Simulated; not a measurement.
# O10Sr2CsTa3, a composed functional: a self-consistent calculation at fixed positions

Program: an electronic-structure code (development build), plane waves with its own PAW datasets. The cell is strained, with displaced atoms. It was generated, and needn't be a real material. It carries a charge of +1 e.

## Input

Lengths are in Å, energies in eV and positions fractional. Keys for the starting density, mixing and convergence are left out.

```yaml
crystal:
  lattice:
    - [3.83977467, 0.02071136, 0.05283228]
    - [0.02071136, 3.88118205, -0.0471932]
    - [0.21051477, -0.18804536, 14.9432736]
  atoms:
    - { symbol: O, position: [0.0059178, 0.47285241, 0.24834082] }
    - { symbol: O, position: [0.50437077, 0.99102726, 0.25366817] }
    - { symbol: O, position: [0.99618578, 0.50393839, 0.74299723] }
    - { symbol: O, position: [0.48808734, 0.96816517, 0.74010599] }
    - { symbol: Sr, position: [0.49865679, 0.50377548, 0.14448894] }
    - { symbol: Sr, position: [0.47898438, 0.50354618, 0.85014148] }
    - { symbol: O, position: [0.99000171, 0.99855919, 0.40134959] }
    - { symbol: O, position: [0.01702114, 0.9820007, 0.59925302] }
    - { symbol: Cs, position: [0.4831531, 0.51666919, 0.50094718] }
    - { symbol: Ta, position: [0.99208527, 0.00979923, 0.27932127] }
    - { symbol: Ta, position: [0.00566308, 0.00944616, 0.71902496] }
    - { symbol: O, position: [0.9864509, 0.98824413, 0.12945507] }
    - { symbol: O, position: [0.99087693, 0.99405716, 0.87549434] }
    - { symbol: O, position: [0.0193507, 0.49036285, 0.99594136] }
    - { symbol: O, position: [0.50114275, 0.98189423, 0.99703571] }
    - { symbol: Ta, position: [0.996724, 0.01240813, 0.99574681] }
kpoints:
  mp_grid: { grid: [5, 5, 2], shift: [0.0, 0.0, 0.5] }
magnetization:
  spin_polarized: false
scf:
  occupations: { method: fermi_dirac }
  lower_state_search: "off"
hamiltonian:
  pseudopotentials: { kind: paw }
  xc: { exchange: r2scan, correlation: pbe }
total_charge: 1
basis:
  ecutwfc: 500
```

## Result

- Free energy: -48340.2195 eV per cell, -3021.2637 eV per atom (its zero depends on the PAW datasets)
- Energy extrapolated to zero smearing: -48340.1108 eV per cell
- Valence electrons: 127
- k-points at the start of the run: 25
- Spin: not polarised

Electrons near each atom are the smooth valence density's integral over a sphere (radii in Å: O 0.95, Sr 1.40, Cs 1.40, Ta 1.40). The spheres may overlap, only waves up to 11 Å⁻¹ are summed, and the values aren't ionic charges.

| Atom | Electrons |
|---|---|
| O 1 | 5.87 |
| O 2 | 5.87 |
| O 3 | 5.88 |
| O 4 | 5.89 |
| Sr 5 | 8.10 |
| Sr 6 | 8.10 |
| O 7 | 5.68 |
| O 8 | 5.72 |
| Cs 9 | 6.68 |
| Ta 10 | 12.09 |
| Ta 11 | 12.18 |
| O 12 | 5.76 |
| O 13 | 5.89 |
| O 14 | 5.90 |
| O 15 | 5.91 |
| Ta 16 | 12.57 |

Long-wave Fourier components of the smooth valence density, as the integral over the cell of the density times exp(-iG·r), in electrons:

| h k l | d, Å | Re | Im |
|---|---|---|---|
| 0 0 1 | 14.935 | 20.6 | 0.69 |
| 0 0 2 | 7.468 | -15.0 | -0.47 |
| 0 0 3 | 4.979 | 8.67 | 1.54 |
| 0 1 0 | 3.880 | 28.3 | 1.15 |
| 1 0 0 | 3.838 | 28.4 | -1.43 |
| 0 1 -1 | 3.779 | 2.74 | -0.41 |
| 1 0 1 | 3.743 | 3.45 | 0.30 |
| 0 0 4 | 3.734 | 25.7 | 3.83 |
| 0 1 1 | 3.733 | -1.11 | -0.91 |
| 1 0 -1 | 3.693 | -0.77 | 0.16 |
| 0 1 -2 | 3.479 | -5.06 | -0.04 |
| 1 0 2 | 3.454 | -4.59 | -0.08 |
| 0 1 2 | 3.408 | -3.30 | 1.00 |
| 1 0 -2 | 3.376 | -3.89 | -0.82 |

This state isn't known to be the ground state.
